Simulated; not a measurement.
# Pu2O4, LDA +U: a self-consistent calculation at fixed positions

Program: an electronic-structure code (development build), plane waves with its own PAW datasets. The cell is a known structure type with other elements put in, at an estimated volume. It was generated, and needn't be a real material.

## Input

Lengths are in Å, energies in eV and positions fractional. Keys for the starting density, mixing and convergence are left out.

```yaml
crystal:
  lattice:
    - [2.7339875, 2.7339875, 0.0]
    - [-2.7339875, 2.7339875, 0.0]
    - [0.0, 0.0, 5.46797499]
  symmetry: { detect: false, time_reversal: true }
  atoms:
    - { symbol: Pu, position: [0.0, 0.0, 0.0], spin: 4.0 }
    - { symbol: Pu, position: [0.5, 0.5, 0.5], spin: 4.0 }
    - { symbol: O, position: [0.5, 0.0, 0.25] }
    - { symbol: O, position: [0.0, 0.5, 0.75] }
    - { symbol: O, position: [0.5, 0.0, 0.75] }
    - { symbol: O, position: [0.0, 0.5, 0.25] }
kpoints:
  mp_grid: { grid: [5, 5, 4], shift: [0.0, 0.0, 0.0] }
magnetization:
  spin_polarized: true
scf:
  occupations: { method: fermi_dirac, width: 0.0996 }
hamiltonian:
  pseudopotentials: { kind: paw }
  xc: lda
  hubbard:
    projectors: all-electron-ortho-atomic
    sites: [{ species: Pu, l: f, u_eff: 6.18 }]
basis:
  ecutwfc: 420
```

## Result

- Free energy: -31579.8364 eV per cell, -5263.3061 eV per atom (its zero depends on the PAW datasets)
- Energy extrapolated to zero smearing: -31579.8364 eV per cell
- Valence electrons: 56
- k-points at the start of the run: 51
- Spin: collinear
- Total spin moment of the cell: about 8.0 μB

Electrons near each atom are the smooth valence density's integral over a sphere (radii in Å: Pu 1.40, O 0.95). The spheres may overlap, only waves up to 11 Å⁻¹ are summed, and the values aren't ionic charges. The spin moments are the program's own, from other spheres that don't overlap.

| Atom | Electrons | Spin moment, μB |
|---|---|---|
| Pu 1 | 13.09 | 3.72 |
| Pu 2 | 13.09 | 3.72 |
| O 3 | 5.70 | -0.06 |
| O 4 | 5.70 | -0.06 |
| O 5 | 5.70 | -0.06 |
| O 6 | 5.70 | -0.06 |

Long-wave Fourier components of the smooth valence density, as the integral over the cell of the density times exp(-iG·r), in electrons:

| h k l | d, Å | Re | Im |
|---|---|---|---|
| 0 1 1 | 3.157 | 15.6 | 0.00 |
| 0 1 -1 | 3.157 | 15.6 | 0.00 |
| 1 0 1 | 3.157 | 15.6 | 0.00 |
| 1 0 -1 | 3.157 | 15.6 | 0.00 |
| 1 1 0 | 2.734 | -4.23 | 0.00 |
| 1 -1 0 | 2.734 | -4.23 | 0.00 |
| 0 0 2 | 2.734 | -4.22 | 0.00 |
| 0 2 0 | 1.933 | 17.7 | 0.00 |
| 2 0 0 | 1.933 | 17.7 | 0.00 |
| 1 1 2 | 1.933 | 17.7 | 0.00 |
| 1 1 -2 | 1.933 | 17.7 | 0.00 |
| 1 -1 2 | 1.933 | 17.7 | 0.00 |
| 1 -1 -2 | 1.933 | 17.7 | 0.00 |
| 1 2 0 | 1.729 | 0.05 | 0.00 |

This state isn't known to be the ground state. An open f shell has many self-consistent states, and a run often ends in a higher one.
